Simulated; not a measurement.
# B2N3Ce3Ni2, a composed functional: a self-consistent calculation at fixed positions

Program: an electronic-structure code (development build), plane waves with its own PAW datasets. The cell is strained, with displaced atoms. It was generated, and needn't be a real material.

## Input

Lengths are in Å, energies in eV and positions fractional. Keys for the starting density, mixing and convergence are left out.

```yaml
crystal:
  lattice:
    - [0.008557, 3.53502, -0.001617]
    - [3.570494, 0.008557, 0.041653]
    - [1.671586, 1.776367, -10.065953]
  atoms:
    - { symbol: B, position: [0.192161, 0.193978, 0.606216] }
    - { symbol: B, position: [0.786675, 0.815272, 0.393094] }
    - { symbol: "N", position: [0.12288, 0.096241, 0.76843] }
    - { symbol: "N", position: [0.895377, 0.885958, 0.227831] }
    - { symbol: Ce, position: [0.399144, 0.380365, 0.24856] }
    - { symbol: Ce, position: [0.633074, 0.633109, 0.745369] }
    - { symbol: "N", position: [0.503692, 0.500085, 0.00221] }
    - { symbol: Ce, position: [0.987921, 0.017172, 0.999209] }
    - { symbol: Ni, position: [0.254762, 0.748116, 0.505218] }
    - { symbol: Ni, position: [0.765739, 0.233254, 0.494095] }
kpoints:
  mp_grid: { grid: [5, 5, 2], shift: [0.0, 0.5, 0.5] }
magnetization:
  spin_polarized: false
scf:
  occupations: { method: fermi_dirac }
  lower_state_search: "off"
hamiltonian:
  pseudopotentials: { kind: paw }
  xc:
    exchange: { pbe: { weight: 1.0, kappa: 1.178, mu: 0.2493 } }
    correlation: { pbe: { weight: 1.0, beta: 0.0404 } }
basis:
  ecutwfc: 420
```

## Result

- Free energy: -33101.6299 eV per cell, -3310.1630 eV per atom (its zero depends on the PAW datasets)
- Energy extrapolated to zero smearing: -33101.4319 eV per cell
- Valence electrons: 93
- k-points at the start of the run: 25
- Spin: not polarised

Electrons near each atom are the smooth valence density's integral over a sphere (radii in Å: B 1.15, N 1.02, Ce 1.40, Ni 1.38). The spheres may overlap, only waves up to 11 Å⁻¹ are summed, and the values aren't ionic charges.

| Atom | Electrons |
|---|---|
| B 1 | 3.21 |
| B 2 | 3.19 |
| N 3 | 4.99 |
| N 4 | 4.98 |
| Ce 5 | 9.50 |
| Ce 6 | 9.49 |
| N 7 | 4.83 |
| Ce 8 | 9.57 |
| Ni 9 | 18.31 |
| Ni 10 | 18.32 |

Long-wave Fourier components of the smooth valence density, as its integral over the cell times exp(-iG·r), in electrons:

| h k l | d, Å | Re | Im |
|---|---|---|---|
| 0 0 1 | 10.084 | -22.6 | -0.09 |
| 0 0 2 | 5.042 | 21.0 | -0.74 |
| 0 1 0 | 3.529 | 2.43 | 0.10 |
| 0 1 1 | 3.501 | -2.30 | -0.15 |
| 1 0 1 | 3.482 | 1.21 | 1.08 |
| 1 0 0 | 3.481 | 1.12 | 1.07 |
| 0 0 3 | 3.361 | -20.4 | -0.34 |
| 0 1 -1 | 3.184 | 2.12 | -1.16 |
| 1 0 2 | 3.130 | 1.24 | 0.14 |
| 1 0 -1 | 3.127 | -0.29 | -0.20 |
| 0 1 2 | 3.123 | 4.92 | -0.48 |
| 0 1 -2 | 2.705 | 1.52 | -1.26 |
| 1 0 3 | 2.660 | 3.62 | 0.53 |
| 1 0 -2 | 2.657 | 5.00 | -0.07 |

This state isn't known to be the ground state.
